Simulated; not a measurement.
# ReO6Cs2, a composed functional: a self-consistent calculation at fixed positions

Program: an electronic-structure code (development build), plane waves with its own PAW datasets. The cell is a known structure type with other elements put in, at an estimated volume. It was generated, and needn't be a real material.

## Input

Lengths are in Å, energies in eV and positions fractional. Keys for the starting density, mixing and convergence are left out.

```yaml
crystal:
  lattice:
    - [6.026093, 0.0, 0.0]
    - [-3.013047, 5.218753, 0.0]
    - [0.0, 0.0, 4.740693]
  atoms:
    - { symbol: Re, position: [0.0, 0.0, 0.0] }
    - { symbol: O, position: [0.3027, 0.15135, 0.2165] }
    - { symbol: O, position: [0.84865, 0.15135, 0.2165] }
    - { symbol: O, position: [0.84865, 0.6973, 0.2165] }
    - { symbol: O, position: [0.15135, 0.3027, 0.7835] }
    - { symbol: O, position: [0.15135, 0.84865, 0.7835] }
    - { symbol: O, position: [0.6973, 0.84865, 0.7835] }
    - { symbol: Cs, position: [0.3333, 0.6667, 0.30027] }
    - { symbol: Cs, position: [0.6667, 0.3333, 0.69973] }
kpoints:
  mp_grid: { grid: [4, 4, 4], shift: [0.0, 0.0, 0.0] }
magnetization:
  spin_polarized: false
scf:
  occupations: { method: fermi_dirac }
  lower_state_search: "off"
hamiltonian:
  pseudopotentials: { kind: paw }
  xc: { exchange: { rpw86: 0.51, pbe: 0.49 }, correlation: lda }
basis:
  ecutwfc: 420
```

## Result

- Free energy: -25981.8406 eV per cell, -2886.8712 eV per atom (its zero depends on the PAW datasets)
- Energy extrapolated to zero smearing: -25981.6126 eV per cell
- Valence electrons: 69
- k-points at the start of the run: 24
- Spin: not polarised

Electrons near each atom are the smooth valence density's integral over a sphere (radii in Å: Re 1.40, O 0.95, Cs 1.40). The spheres may overlap, only waves up to 11 Å⁻¹ are summed, and the values aren't ionic charges.

| Atom | Electrons |
|---|---|
| Re 1 | 14.91 |
| O 2 | 5.59 |
| O 3 | 5.59 |
| O 4 | 5.59 |
| O 5 | 5.59 |
| O 6 | 5.59 |
| O 7 | 5.59 |
| Cs 8 | 6.74 |
| Cs 9 | 6.74 |

Long-wave Fourier components of the smooth valence density, as its integral over the cell times exp(-iG·r), in electrons:

| h k l | d, Å | Re | Im |
|---|---|---|---|
| 1 0 0 | 5.219 | 14.7 | 0.00 |
| 0 1 0 | 5.219 | 14.7 | 0.00 |
| 1 -1 0 | 5.219 | 14.7 | 0.00 |
| 0 0 1 | 4.741 | 14.3 | 0.00 |
| 1 0 1 | 3.509 | 12.0 | 0.00 |
| 1 0 -1 | 3.509 | 12.1 | 0.00 |
| 0 1 1 | 3.509 | 12.1 | 0.00 |
| 0 1 -1 | 3.509 | 12.0 | 0.00 |
| 1 -1 1 | 3.509 | 12.1 | 0.00 |
| 1 -1 -1 | 3.509 | 12.0 | 0.00 |
| 1 1 0 | 3.013 | 5.89 | 0.00 |
| 2 -1 0 | 3.013 | 5.89 | 0.00 |
| 1 -2 0 | 3.013 | 5.89 | 0.00 |
| 2 0 0 | 2.609 | -6.91 | 0.00 |

This state isn't known to be the ground state.
